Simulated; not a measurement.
# F3Ti, PBE +U: a self-consistent calculation at fixed positions

Program: an electronic-structure code (development build), plane waves with its own PAW datasets. The cell is a known structure type with other elements put in, then strained and with its atoms displaced. It was generated, and needn't be a real material.

## Input

Lengths are in Å, energies in eV and positions fractional. Keys for the starting density, mixing and convergence are left out.

```yaml
crystal:
  lattice:
    - [3.883787, 0.01559, 0.05867]
    - [0.01559, 3.953791, -0.046822]
    - [0.05867, -0.046822, 3.993997]
  atoms:
    - { symbol: F, position: [0.497947, 0.994471, 0.000148] }
    - { symbol: F, position: [0.9948, 0.504311, 0.980319] }
    - { symbol: F, position: [0.026665, 0.001113, 0.479546] }
    - { symbol: Ti, position: [0.004113, 0.996269, 0.989861], spin: 1.0 }
kpoints:
  mp_grid: { grid: [5, 5, 5], shift: [0.5, 0.0, 0.0] }
magnetization:
  spin_polarized: true
scf:
  occupations: { method: fermi_dirac, width: 0.0136 }
hamiltonian:
  pseudopotentials: { kind: paw }
  xc: pbe
  hubbard:
    sites: [{ species: Ti, l: d, u_eff: 3.42 }]
    projectors: all-electron-ortho-atomic
basis:
  ecutwfc: 420
```

## Result

- Free energy: -4927.7739 eV per cell, -1231.9435 eV per atom (its zero depends on the PAW datasets)
- Energy extrapolated to zero smearing: -4927.7739 eV per cell
- Valence electrons: 33
- k-points at the start of the run: 63
- Spin: collinear
- Total spin moment of the cell: about 1.0 μB

Electrons near each atom are the smooth valence density's integral over a sphere (radii in Å: F 0.96, Ti 1.40). The spheres may overlap, only waves up to 11 Å⁻¹ are summed, and the values aren't ionic charges. The spin moments are the program's own, from other spheres that don't overlap.

| Atom | Electrons | Spin moment, μB |
|---|---|---|
| F 1 | 6.79 | 0.00 |
| F 2 | 6.77 | 0.01 |
| F 3 | 6.76 | 0.01 |
| Ti 4 | 11.47 | 0.70 |

Eigenvalues of the Hubbard occupation matrices (spin up; spin down):

- Ti 4 3d: 0.09 0.09 0.17 0.18 0.99; 0.07 0.08 0.08 0.16 0.17

Long-wave Fourier components of the smooth valence density, as the integral over the cell of the density times exp(-iG·r), in electrons:

| h k l | d, Å | Re | Im |
|---|---|---|---|
| 0 0 1 | 3.992 | 14.6 | 0.49 |
| 0 1 0 | 3.953 | 14.6 | 0.54 |
| 1 0 0 | 3.882 | 14.4 | -1.12 |
| 0 1 -1 | 2.843 | 1.61 | 1.45 |
| 1 0 1 | 2.826 | 1.46 | 1.23 |
| 1 1 0 | 2.782 | 1.51 | -1.21 |
| 0 1 1 | 2.776 | 1.43 | -0.39 |
| 1 -1 0 | 2.758 | 1.28 | -1.37 |
| 1 0 -1 | 2.742 | 1.56 | 0.39 |
| 1 -1 1 | 2.310 | -8.03 | -0.52 |
| 1 1 1 | 2.287 | -7.93 | -0.24 |
| 1 1 -1 | 2.277 | -7.72 | 1.30 |
| 1 -1 -1 | 2.230 | -7.80 | 1.03 |
| 0 0 2 | 1.996 | 16.5 | 2.61 |

This state isn't known to be the ground state.
